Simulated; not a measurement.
# PtV2Se4, PBE: a self-consistent calculation at fixed positions

Program: an electronic-structure code (development build), plane waves with its own PAW datasets. The cell is disordered. It was generated, and needn't be a real material.

## Input

Lengths are in Å, energies in eV and positions fractional. Keys for the starting density, mixing and convergence are left out.

```yaml
crystal:
  lattice:
    - [6.010082, -1.222542, -0.030934]
    - [0.253053, 3.865673, -0.513043]
    - [-0.802133, 0.649138, 5.944965]
  atoms:
    - { symbol: Pt, position: [0.883705, 0.595256, 0.675359] }
    - { symbol: V, position: [0.152716, 0.160251, 0.420138] }
    - { symbol: V, position: [0.700534, 0.071503, 0.939891] }
    - { symbol: Se, position: [0.324145, 0.698393, 0.72176] }
    - { symbol: Se, position: [0.600102, 0.122522, 0.387129] }
    - { symbol: Se, position: [0.858522, 0.606593, 0.236546] }
    - { symbol: Se, position: [0.371215, 0.598783, 0.14526] }
kpoints:
  mp_grid: { grid: [3, 5, 3], shift: [0.5, 0.5, 0.0] }
magnetization:
  spin_polarized: false
scf:
  occupations: { method: fermi_dirac, width: 0.028 }
  lower_state_search: "off"
hamiltonian:
  pseudopotentials: { kind: paw }
  xc: pbe
basis:
  ecutwfc: 420
```

## Result

- Free energy: -40221.0808 eV per cell, -5745.8687 eV per atom (its zero depends on the PAW datasets)
- Energy extrapolated to zero smearing: -40221.0636 eV per cell
- Valence electrons: 108
- k-points at the start of the run: 23
- Spin: not polarised

Electrons near each atom are the smooth valence density's integral over a sphere (radii in Å: Pt 1.40, V 1.40, Se 1.40). The spheres may overlap, only waves up to 11 Å⁻¹ are summed, and the values aren't ionic charges.

| Atom | Electrons |
|---|---|
| Pt 1 | 16.84 |
| V 2 | 11.76 |
| V 3 | 11.75 |
| Se 4 | 15.02 |
| Se 5 | 15.01 |
| Se 6 | 15.11 |
| Se 7 | 14.96 |

Long-wave Fourier components of the smooth valence density, as its integral over the cell times exp(-iG·r), in electrons:

| h k l | d, Å | Re | Im |
|---|---|---|---|
| 1 0 0 | 5.998 | -4.02 | 8.36 |
| 0 0 1 | 5.951 | -9.87 | -7.95 |
| 1 0 -1 | 4.616 | -11.8 | -2.01 |
| 1 0 1 | 3.918 | -4.85 | 8.34 |
| 0 1 0 | 3.868 | -11.9 | 13.1 |
| 1 -1 0 | 3.479 | -18.5 | 1.78 |
| 0 1 -1 | 3.325 | 7.23 | 9.45 |
| 0 1 1 | 3.166 | -15.6 | 8.10 |
| 1 -1 -1 | 3.066 | 2.53 | 25.7 |
| 1 1 0 | 3.061 | -4.01 | 7.99 |
| 2 0 0 | 2.999 | -14.3 | 18.0 |
| 0 0 2 | 2.975 | -17.8 | -1.54 |
| 1 -1 1 | 2.945 | -4.48 | 5.39 |
| 1 1 -1 | 2.873 | 11.0 | 1.64 |

This state isn't known to be the ground state.
